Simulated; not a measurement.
# Te2As2Li2, r2SCAN: a self-consistent calculation at fixed positions

Program: an electronic-structure code (development build), plane waves with its own PAW datasets. The cell is a known structure type with other elements put in, at an estimated volume. It was generated, and needn't be a real material.

## Input

Lengths are in Å, energies in eV and positions fractional. Keys for the starting density, mixing and convergence are left out.

```yaml
crystal:
  lattice:
    - [4.797518, 0.0, 0.0]
    - [0.0, 4.797518, 0.0]
    - [0.0, 0.0, 6.914787]
  atoms:
    - { symbol: Te, position: [0.0, 0.0, 0.0] }
    - { symbol: Te, position: [0.5, 0.5, 0.0] }
    - { symbol: As, position: [0.0, 0.5, 0.7638] }
    - { symbol: As, position: [0.5, 0.0, 0.2362] }
    - { symbol: Li, position: [0.0, 0.0, 0.5] }
    - { symbol: Li, position: [0.5, 0.5, 0.5] }
kpoints:
  mp_grid: { grid: [4, 4, 3], shift: [0.5, 0.5, 0.5] }
magnetization:
  spin_polarized: false
scf:
  occupations: { method: fermi_dirac, width: 0.0825 }
  lower_state_search: "off"
hamiltonian:
  pseudopotentials: { kind: paw }
  xc: r2scan
basis:
  ecutwfc: 500
```

## Result

- Free energy: -24127.4765 eV per cell, -4021.2461 eV per atom (its zero depends on the PAW datasets)
- Energy extrapolated to zero smearing: -24127.4410 eV per cell
- Valence electrons: 68
- k-points at the start of the run: 6
- Spin: not polarised

Electrons near each atom are the smooth valence density's integral over a sphere (radii in Å: Te 1.40, As 1.40, Li 1.40). The spheres may overlap, only waves up to 11 Å⁻¹ are summed, and the values aren't ionic charges.

| Atom | Electrons |
|---|---|
| Te 1 | 13.97 |
| Te 2 | 13.97 |
| As 3 | 13.88 |
| As 4 | 13.88 |
| Li 5 | 2.37 |
| Li 6 | 2.37 |

Long-wave Fourier components of the smooth valence density, as its integral over the cell times exp(-iG·r), in electrons:

| h k l | d, Å | Re | Im |
|---|---|---|---|
| 0 0 1 | 6.915 | 25.6 | 0.00 |
| 0 1 1 | 3.942 | 0.00 | -23.2 |
| 0 1 -1 | 3.942 | 0.00 | 23.2 |
| 1 0 1 | 3.942 | 0.00 | 23.2 |
| 1 0 -1 | 3.942 | 0.00 | -23.2 |
| 0 0 2 | 3.457 | 3.17 | 0.00 |
| 1 1 0 | 3.392 | 2.75 | 0.00 |
| 1 -1 0 | 3.392 | 2.75 | 0.00 |
| 1 1 1 | 3.046 | 13.6 | 0.00 |
| 1 1 -1 | 3.046 | 13.6 | 0.00 |
| 1 -1 1 | 3.046 | 13.6 | 0.00 |
| 1 -1 -1 | 3.046 | 13.6 | 0.00 |
| 0 1 2 | 2.805 | 0.00 | -3.33 |
| 0 1 -2 | 2.805 | 0.00 | 3.33 |

This state isn't known to be the ground state.
